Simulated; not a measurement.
# CdAg2, r2SCAN: a self-consistent calculation at fixed positions

Program: an electronic-structure code (development build), plane waves with its own PAW datasets. The cell is a known structure type with other elements put in, at an estimated volume, with no exact symmetry. It was generated, and needn't be a real material.

## Input

Lengths are in Å, energies in eV and positions fractional. Keys for the starting density, mixing and convergence are left out.

```yaml
crystal:
  lattice:
    - [2.35853974, 4.07539093, 0.00306204]
    - [-2.37955888, 4.08752559, -0.00404555]
    - [0.00492852, -0.00039321, 3.2787411]
  atoms:
    - { symbol: Cd, position: [0.97925, 0.052873, 0.955114] }
    - { symbol: Ag, position: [0.333496, 0.345473, 0.512337] }
    - { symbol: Ag, position: [0.687239, 0.675962, 0.500833] }
kpoints:
  mp_grid: { grid: [5, 5, 6], shift: [0.0, 0.5, 0.0] }
magnetization:
  spin_polarized: false
scf:
  occupations: { method: fermi_dirac }
  lower_state_search: "off"
hamiltonian:
  pseudopotentials: { kind: paw }
  xc: r2scan
basis:
  ecutwfc: 500
```

## Result

- Free energy: -23475.7387 eV per cell, -7825.2462 eV per atom (its zero depends on the PAW datasets)
- Energy extrapolated to zero smearing: -23475.7256 eV per cell
- Valence electrons: 58
- k-points at the start of the run: 76
- Spin: not polarised

Electrons near each atom are the smooth valence density's integral over a sphere (radii in Å: Cd 1.40, Ag 1.40). The spheres may overlap, only waves up to 11 Å⁻¹ are summed, and the values aren't ionic charges.

| Atom | Electrons |
|---|---|
| Cd 1 | 18.62 |
| Ag 2 | 18.04 |
| Ag 3 | 18.04 |

Long-wave Fourier components of the smooth valence density, as its integral over the cell times exp(-iG·r), in electrons:

| h k l | d, Å | Re | Im |
|---|---|---|---|
| 0 1 0 | 4.107 | -0.28 | -4.16 |
| 1 0 0 | 4.089 | 2.40 | 2.94 |
| 1 1 0 | 4.081 | -0.81 | -1.00 |
| 0 0 1 | 3.279 | -13.1 | 5.09 |
| 0 1 -1 | 2.566 | 20.3 | -7.15 |
| 1 0 1 | 2.561 | 21.4 | 3.66 |
| 0 1 1 | 2.559 | 23.7 | -1.89 |
| 1 1 -1 | 2.556 | 23.2 | -6.70 |
| 1 1 1 | 2.556 | 23.1 | -1.02 |
| 1 0 -1 | 2.555 | 20.8 | -2.02 |
| 1 -1 0 | 2.369 | 30.4 | 5.01 |
| 1 2 0 | 2.365 | 29.6 | -9.71 |
| 2 1 0 | 2.354 | 30.9 | -4.76 |
| 0 2 0 | 2.054 | -0.80 | -4.78 |

This state isn't known to be the ground state.
